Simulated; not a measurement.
# Pt3BLa, r2SCAN: a self-consistent calculation at fixed positions

Program: an electronic-structure code (development build), plane waves with its own PAW datasets. The cell is a known structure type with other elements put in, at an estimated volume. It was generated, and needn't be a real material.

## Input

Lengths are in Å, energies in eV and positions fractional. Keys for the starting density, mixing and convergence are left out.

```yaml
crystal:
  lattice:
    - [4.089841, 0.0, 0.0]
    - [0.0, 4.089841, 0.0]
    - [0.0, 0.0, 5.175099]
  atoms:
    - { symbol: Pt, position: [0.5, 0.5, 0.1059] }
    - { symbol: B, position: [0.5, 0.5, 0.662] }
    - { symbol: Pt, position: [0.0, 0.5, 0.5] }
    - { symbol: Pt, position: [0.5, 0.0, 0.5] }
    - { symbol: La, position: [0.0, 0.0, 0.0] }
kpoints:
  mp_grid: { grid: [5, 5, 4], shift: [0.5, 0.5, 0.5] }
magnetization:
  spin_polarized: false
scf:
  occupations: { method: fermi_dirac }
  lower_state_search: "off"
hamiltonian:
  pseudopotentials: { kind: paw }
  xc: r2scan
basis:
  ecutwfc: 500
```

## Result

- Free energy: -44036.3889 eV per cell, -8807.2778 eV per atom (its zero depends on the PAW datasets)
- Energy extrapolated to zero smearing: -44036.3801 eV per cell
- Valence electrons: 68
- k-points at the start of the run: 12
- Spin: not polarised

Electrons near each atom are the smooth valence density's integral over a sphere (radii in Å: Pt 1.40, B 1.15, La 1.40). The spheres may overlap, only waves up to 11 Å⁻¹ are summed, and the values aren't ionic charges.

| Atom | Electrons |
|---|---|
| Pt 1 | 17.17 |
| B 2 | 2.90 |
| Pt 3 | 17.11 |
| Pt 4 | 17.11 |
| La 5 | 8.25 |

Long-wave Fourier components of the smooth valence density, as the integral over the cell of the density times exp(-iG·r), in electrons:

| h k l | d, Å | Re | Im |
|---|---|---|---|
| 0 0 1 | 5.175 | -11.9 | -7.32 |
| 0 1 0 | 4.090 | -9.44 | 0.00 |
| 1 0 0 | 4.090 | -9.44 | 0.00 |
| 0 1 1 | 3.209 | -4.01 | 5.82 |
| 0 1 -1 | 3.209 | -4.01 | -5.82 |
| 1 0 1 | 3.209 | -4.01 | 5.82 |
| 1 0 -1 | 3.209 | -4.01 | -5.82 |
| 1 1 0 | 2.892 | -5.53 | 0.00 |
| 1 -1 0 | 2.892 | -5.53 | 0.00 |
| 0 0 2 | 2.587 | 23.4 | -10.0 |
| 1 1 1 | 2.525 | 27.5 | -4.77 |
| 1 1 -1 | 2.525 | 27.5 | 4.77 |
| 1 -1 1 | 2.525 | 27.5 | -4.77 |
| 1 -1 -1 | 2.525 | 27.5 | 4.77 |

This state isn't known to be the ground state.
